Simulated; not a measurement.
# As2C6N6, PBE: a self-consistent calculation at fixed positions

Program: an electronic-structure code (development build), plane waves with its own PAW datasets. The cell is disordered. It was generated, and needn't be a real material.

## Input

Lengths are in Å, energies in eV and positions fractional. Keys for the starting density, mixing and convergence are left out.

```yaml
crystal:
  lattice:
    - [7.503443, -1.360087, 0.637098]
    - [1.729963, 4.659079, -4.858841]
    - [-0.478273, 2.141169, 6.369153]
  atoms:
    - { symbol: As, position: [0.698899, 0.867819, 0.310097] }
    - { symbol: As, position: [0.381127, 0.21256, 0.235759] }
    - { symbol: C, position: [0.294734, 0.743646, 0.144327] }
    - { symbol: C, position: [0.359455, 0.367119, 0.749579] }
    - { symbol: "N", position: [0.018938, 0.00883, 0.097925] }
    - { symbol: "N", position: [0.083995, 0.00719, 0.489436] }
    - { symbol: C, position: [0.085861, 0.579322, 0.362252] }
    - { symbol: C, position: [0.523506, 0.661344, 0.572503] }
    - { symbol: "N", position: [0.862294, 0.302532, 0.462996] }
    - { symbol: "N", position: [0.687336, 0.501502, 0.830126] }
    - { symbol: "N", position: [0.095945, 0.264649, 0.92632] }
    - { symbol: "N", position: [0.794043, 0.384345, 0.133481] }
    - { symbol: C, position: [0.601068, 0.08796, 0.812079] }
    - { symbol: C, position: [0.039365, 0.587611, 0.811456] }
kpoints:
  mp_grid: { grid: [3, 3, 3], shift: [0.5, 0.5, 0.0] }
magnetization:
  spin_polarized: false
scf:
  occupations: { method: fermi_dirac }
  lower_state_search: "off"
hamiltonian:
  pseudopotentials: { kind: paw }
  xc: pbe
basis:
  ecutwfc: 420
```

## Result

- Free energy: -13448.4484 eV per cell, -960.6035 eV per atom (its zero depends on the PAW datasets)
- Energy extrapolated to zero smearing: -13448.1784 eV per cell
- Valence electrons: 84
- k-points at the start of the run: 14
- Spin: not polarised

Electrons near each atom are the smooth valence density's integral over a sphere (radii in Å: As 1.40, C 1.06, N 1.02). The spheres may overlap, only waves up to 11 Å⁻¹ are summed, and the values aren't ionic charges.

| Atom | Electrons |
|---|---|
| As 1 | 13.20 |
| As 2 | 13.23 |
| C 3 | 2.81 |
| C 4 | 2.81 |
| N 5 | 4.01 |
| N 6 | 4.01 |
| C 7 | 2.77 |
| C 8 | 2.81 |
| N 9 | 4.01 |
| N 10 | 4.03 |
| N 11 | 4.01 |
| N 12 | 4.01 |
| C 13 | 2.81 |
| C 14 | 2.76 |

Long-wave Fourier components of the smooth valence density, as its integral over the cell times exp(-iG·r), in electrons:

| h k l | d, Å | Re | Im |
|---|---|---|---|
| 1 0 0 | 7.634 | -2.54 | 4.26 |
| 0 1 0 | 6.143 | 4.09 | -9.92 |
| 0 0 1 | 5.961 | -0.25 | -20.6 |
| 0 1 -1 | 5.842 | -3.71 | 7.99 |
| 1 1 0 | 4.909 | -12.1 | 1.46 |
| 1 1 -1 | 4.795 | -6.00 | -13.4 |
| 1 0 -1 | 4.741 | 0.37 | -9.24 |
| 1 -1 0 | 4.672 | 9.34 | -0.25 |
| 1 0 1 | 4.657 | 2.65 | -0.26 |
| 1 -1 1 | 4.498 | -1.95 | -11.7 |
| 2 0 0 | 3.817 | -3.66 | -3.01 |
| 0 1 1 | 3.536 | -3.73 | -19.5 |
| 0 2 -1 | 3.462 | -8.64 | -14.3 |
| 0 1 -2 | 3.364 | 1.77 | 2.05 |

This state isn't known to be the ground state.
